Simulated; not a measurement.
# SnCoS4Cu2, LDA +U: a self-consistent calculation at fixed positions

Program: an electronic-structure code (development build), plane waves with its own PAW datasets. The cell is strained, with displaced atoms. It was generated, and needn't be a real material.

## Input

Lengths are in Å, energies in eV and positions fractional. Keys for the starting density, mixing and convergence are left out.

```yaml
crystal:
  lattice:
    - [-0.002467, 5.547375, 0.001876]
    - [5.5478, -0.002467, -0.000943]
    - [2.773609, 2.770578, -5.546995]
  atoms:
    - { symbol: Sn, position: [0.456605, 0.519978, 0.00541] }
    - { symbol: Co, position: [0.958007, 0.926568, 0.100336], spin: 3.0 }
    - { symbol: S, position: [0.362761, 0.358573, 0.746051] }
    - { symbol: S, position: [0.621125, 0.054163, 0.250299] }
    - { symbol: S, position: [0.917977, 0.86578, 0.747344] }
    - { symbol: S, position: [0.079278, 0.653805, 0.265983] }
    - { symbol: Cu, position: [0.761026, 0.257448, 0.487104], spin: 1.0 }
    - { symbol: Cu, position: [0.220592, 0.77572, 0.489744], spin: 1.0 }
kpoints:
  mp_grid: { grid: [4, 4, 3], shift: [0.5, 0.5, 0.0] }
magnetization:
  spin_polarized: true
scf:
  occupations: { method: fermi_dirac, width: 0.0345 }
hamiltonian:
  pseudopotentials: { kind: paw }
  xc: lda
  hubbard:
    projectors: all-electron-ortho-atomic
    sites:
      - { species: Co, l: d, u_eff: 3.59 }
      - { species: Cu, l: d, u_eff: 5.87 }
      - { species: S, l: p, u_eff: 0.0 }
    v: [{ species: [Co, S], l: [d, p], v: 1.07, r_cut: 2.159 }]
basis:
  ecutwfc: 420
```

## Result

- Free energy: -27528.3249 eV per cell, -3441.0406 eV per atom (its zero depends on the PAW datasets)
- Energy extrapolated to zero smearing: -27528.3206 eV per cell
- Valence electrons: 93
- k-points at the start of the run: 24
- Spin: collinear
- Total spin moment of the cell: about 2.8 μB

Electrons near each atom are the smooth valence density's integral over a sphere (radii in Å: Sn 1.40, Co 1.39, S 1.32, Cu 1.40). The spheres may overlap, only waves up to 11 Å⁻¹ are summed, and the values aren't ionic charges. The spin moments are the program's own, from other spheres that don't overlap.

| Atom | Electrons | Spin moment, μB |
|---|---|---|
| Sn 1 | 12.15 | -0.01 |
| Co 2 | 17.34 | 1.69 |
| S 3 | 5.19 | 0.07 |
| S 4 | 5.47 | 0.10 |
| S 5 | 5.31 | 0.06 |
| S 6 | 6.06 | 0.06 |
| Cu 7 | 18.40 | 0.05 |
| Cu 8 | 18.92 | 0.05 |

Long-wave Fourier components of the smooth valence density, as its integral over the cell times exp(-iG·r), in electrons:

| h k l | d, Å | Re | Im |
|---|---|---|---|
| 0 0 1 | 5.548 | -11.5 | -11.8 |
| 1 0 0 | 4.963 | 9.84 | 1.02 |
| 0 1 1 | 4.963 | 4.23 | -2.61 |
| 0 1 0 | 4.961 | 6.28 | 9.84 |
| 1 0 1 | 4.960 | 1.07 | -7.89 |
| 1 -1 0 | 3.925 | -8.00 | -5.53 |
| 1 1 1 | 3.921 | -8.85 | 3.26 |
| 1 -1 -1 | 3.205 | 48.1 | 0.96 |
| 1 -1 1 | 3.203 | 46.4 | 11.2 |
| 1 1 0 | 3.202 | 46.4 | 19.6 |
| 1 1 2 | 3.202 | 50.5 | -14.1 |
| 1 0 -1 | 3.078 | -5.38 | 7.44 |
| 0 1 2 | 3.078 | 1.42 | -8.92 |
| 0 1 -1 | 3.077 | -5.11 | 13.1 |

This state isn't known to be the ground state.
